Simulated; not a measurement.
# Si2Ag2Gd, PBE: a self-consistent calculation at fixed positions

Program: an electronic-structure code (development build), plane waves with its own PAW datasets. The cell is strained, with displaced atoms. It was generated, and needn't be a real material.

## Input

Lengths are in Å, energies in eV and positions fractional. Keys for the starting density, mixing and convergence are left out.

```yaml
crystal:
  lattice:
    - [0.020017, 4.278854, 0.017242]
    - [4.215355, 0.020017, -0.048412]
    - [2.180134, 2.127194, -5.433483]
  atoms:
    - { symbol: Si, position: [0.339981, 0.328677, 0.257581] }
    - { symbol: Si, position: [0.596259, 0.57235, 0.755041] }
    - { symbol: Ag, position: [0.710414, 0.205972, 0.543216] }
    - { symbol: Ag, position: [0.227095, 0.707242, 0.526406] }
    - { symbol: Gd, position: [0.066856, 0.00117, 0.989869] }
kpoints:
  mp_grid: { grid: [5, 5, 4], shift: [0.0, 0.0, 0.5] }
magnetization:
  spin_polarized: false
scf:
  occupations: { method: fermi_dirac, width: 0.0307 }
  lower_state_search: "off"
hamiltonian:
  pseudopotentials: { kind: paw }
  xc: pbe
basis:
  ecutwfc: 420
```

## Result

- Free energy: -25778.5427 eV per cell, -5155.7085 eV per atom (its zero depends on the PAW datasets)
- Energy extrapolated to zero smearing: -25778.5242 eV per cell
- Valence electrons: 64
- k-points at the start of the run: 50
- Spin: not polarised

Electrons near each atom are the smooth valence density's integral over a sphere (radii in Å: Si 1.40, Ag 1.40, Gd 1.40). The spheres may overlap, only waves up to 11 Å⁻¹ are summed, and the values aren't ionic charges.

| Atom | Electrons |
|---|---|
| Si 1 | 3.28 |
| Si 2 | 3.62 |
| Ag 3 | 18.37 |
| Ag 4 | 18.34 |
| Gd 5 | 15.82 |

Long-wave Fourier components of the smooth valence density, as its integral over the cell times exp(-iG·r), in electrons:

| h k l | d, Å | Re | Im |
|---|---|---|---|
| 0 0 1 | 5.417 | -17.5 | 8.14 |
| 1 0 0 | 3.991 | 7.50 | -6.17 |
| 1 0 1 | 3.968 | 9.22 | -4.98 |
| 0 1 1 | 3.959 | 11.7 | 0.05 |
| 0 1 0 | 3.897 | 10.2 | -0.93 |
| 1 1 1 | 3.017 | -12.8 | -9.03 |
| 1 -1 0 | 2.988 | -13.4 | -2.52 |
| 0 1 2 | 2.774 | 8.53 | 1.86 |
| 1 0 -1 | 2.771 | 12.1 | -3.29 |
| 1 0 2 | 2.748 | 11.6 | -2.98 |
| 0 1 -1 | 2.711 | 9.35 | -0.97 |
| 0 0 2 | 2.708 | 28.8 | -8.44 |
| 1 1 2 | 2.648 | 31.6 | -2.06 |
| 1 -1 -1 | 2.641 | 30.6 | -1.08 |

This state isn't known to be the ground state.
